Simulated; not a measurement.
# Pd2H8Rb4, PBE: a self-consistent calculation at fixed positions

Program: an electronic-structure code (development build), plane waves with its own PAW datasets. The cell is a crystal's, with a point defect. It was generated, and needn't be a real material.

## Input

Lengths are in Å, energies in eV and positions fractional. Keys for the starting density, mixing and convergence are left out.

```yaml
crystal:
  lattice:
    - [5.976243, 0.125238, -0.029278]
    - [0.125238, 6.048083, 0.186076]
    - [-0.042684, 0.271275, 8.636996]
  atoms:
    - { symbol: Pd, position: [0.026619, 0.006846, 0.009451] }
    - { symbol: H, position: [0.517292, 0.50435, 0.476919] }
    - { symbol: H, position: [0.173478, 0.179239, 0.97809] }
    - { symbol: H, position: [0.268603, 0.730868, 0.504975] }
    - { symbol: H, position: [0.813076, 0.792018, 0.976713] }
    - { symbol: Pd, position: [0.717343, 0.334507, 0.512074] }
    - { symbol: H, position: [0.028062, 0.033498, 0.18836] }
    - { symbol: H, position: [0.481602, 0.525051, 0.693511] }
    - { symbol: H, position: [0.457976, 0.540681, 0.30063] }
    - { symbol: H, position: [0.005598, 0.001464, 0.815795] }
    - { symbol: Rb, position: [0.978302, 0.51352, 0.254064] }
    - { symbol: Rb, position: [0.022474, 0.483237, 0.732633] }
    - { symbol: Rb, position: [0.5218, 0.981482, 0.2522] }
    - { symbol: Rb, position: [0.498535, 0.979678, 0.740913] }
kpoints:
  mp_grid: { grid: [3, 3, 2], shift: [0.5, 0.5, 0.5] }
magnetization:
  spin_polarized: false
scf:
  occupations: { method: fermi_dirac }
  lower_state_search: "off"
hamiltonian:
  pseudopotentials: { kind: paw }
  xc: pbe
basis:
  ecutwfc: 420
```

## Result

- Free energy: -27139.2410 eV per cell, -1938.5172 eV per atom (its zero depends on the PAW datasets)
- Energy extrapolated to zero smearing: -27139.2355 eV per cell
- Valence electrons: 80
- k-points at the start of the run: 9
- Spin: not polarised

Electrons near each atom are the smooth valence density's integral over a sphere (radii in Å: Pd 1.40, H 0.66, Rb 1.40). The spheres may overlap, only waves up to 11 Å⁻¹ are summed, and the values aren't ionic charges.

| Atom | Electrons |
|---|---|
| Pd 1 | 17.78 |
| H 2 | 0.62 |
| H 3 | 0.84 |
| H 4 | 0.56 |
| H 5 | 0.61 |
| Pd 6 | 17.31 |
| H 7 | 0.72 |
| H 8 | 0.52 |
| H 9 | 0.53 |
| H 10 | 0.66 |
| Rb 11 | 7.48 |
| Rb 12 | 7.49 |
| Rb 13 | 7.45 |
| Rb 14 | 7.46 |

Long-wave Fourier components of the smooth valence density, as its integral over the cell times exp(-iG·r), in electrons:

| h k l | d, Å | Re | Im |
|---|---|---|---|
| 0 0 1 | 8.624 | -1.43 | 0.38 |
| 0 1 0 | 6.035 | 7.57 | -11.6 |
| 1 0 0 | 5.972 | 12.4 | 12.4 |
| 0 1 1 | 5.096 | 28.5 | 10.1 |
| 1 0 -1 | 4.937 | 19.6 | -15.2 |
| 1 0 1 | 4.883 | 21.9 | -17.2 |
| 0 1 -1 | 4.806 | 24.1 | 12.4 |
| 1 1 0 | 4.337 | 8.40 | -9.17 |
| 0 0 2 | 4.312 | 5.94 | -4.77 |
| 1 -1 0 | 4.158 | -14.0 | -8.56 |
| 1 1 1 | 3.933 | -1.10 | 1.41 |
| 1 -1 -1 | 3.823 | 27.8 | 8.57 |
| 1 1 -1 | 3.820 | -1.74 | 1.26 |
| 1 -1 1 | 3.673 | 25.4 | 5.44 |

This state isn't known to be the ground state.
